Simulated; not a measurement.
# NiCu2, HSE06: a self-consistent calculation at fixed positions

Program: an electronic-structure code (development build), plane waves with its own PAW datasets. The cell is a known structure type with other elements put in, at an estimated volume. It was generated, and needn't be a real material.

## Input

Lengths are in Å, energies in eV and positions fractional. Keys for the starting density, mixing and convergence are left out.

```yaml
crystal:
  lattice:
    - [2.841068, 0.0, 0.0]
    - [-1.420534, 2.460438, 0.0]
    - [-1.420534, 0.820146, 4.772798]
  atoms:
    - { symbol: Ni, position: [0.0, 0.0, 0.0] }
    - { symbol: Cu, position: [0.25, 0.75, 0.75] }
    - { symbol: Cu, position: [0.75, 0.25, 0.25] }
kpoints:
  mp_grid: { grid: [5, 5, 2], shift: [0, 0, 0] }
magnetization:
  spin_polarized: false
scf:
  occupations: { method: fermi_dirac }
hamiltonian:
  pseudopotentials: { kind: paw }
  xc: hse06
basis:
  ecutwfc: 420
```

## Result

The hybrid ran on the mesh above. Its free energy and density were then corrected to a 7×7×4 mesh, by adding the change that a PBE run showed between the two meshes.

- Free energy: -19081.2136 eV per cell, -6360.4045 eV per atom (its zero depends on the PAW datasets)
- Valence electrons: 56
- k-points at the start of the run: 18
- Spin: not polarised

Electrons near each atom are the smooth valence density's integral over a sphere (radii in Å: Ni 1.38, Cu 1.40). The spheres may overlap, only waves up to 11 Å⁻¹ are summed, and the values aren't ionic charges.

| Atom | Electrons |
|---|---|
| Ni 1 | 19.55 |
| Cu 2 | 19.36 |
| Cu 3 | 19.36 |

Long-wave Fourier components of the smooth valence density, as its integral over the cell times exp(-iG·r), in electrons:

| h k l | d, Å | Re | Im |
|---|---|---|---|
| 0 0 1 | 4.773 | 16.1 | 0.00 |
| 0 1 0 | 2.425 | 12.2 | 0.00 |
| 1 0 0 | 2.425 | 12.2 | 0.00 |
| 1 -1 -1 | 2.425 | 12.2 | 0.00 |
| 0 0 2 | 2.386 | -13.8 | 0.00 |
| 0 1 1 | 2.327 | -13.6 | 0.00 |
| 1 0 -1 | 2.327 | -13.6 | 0.00 |
| 1 -1 0 | 2.327 | -13.6 | 0.00 |
| 0 1 -1 | 2.028 | 33.8 | 0.00 |
| 1 0 1 | 2.028 | 33.8 | 0.00 |
| 1 -1 -2 | 2.028 | 33.8 | 0.00 |
| 0 1 2 | 1.866 | 9.87 | 0.00 |
| 1 0 -2 | 1.866 | 9.87 | 0.00 |
| 1 -1 1 | 1.866 | 9.88 | 0.00 |

This state isn't known to be the ground state.
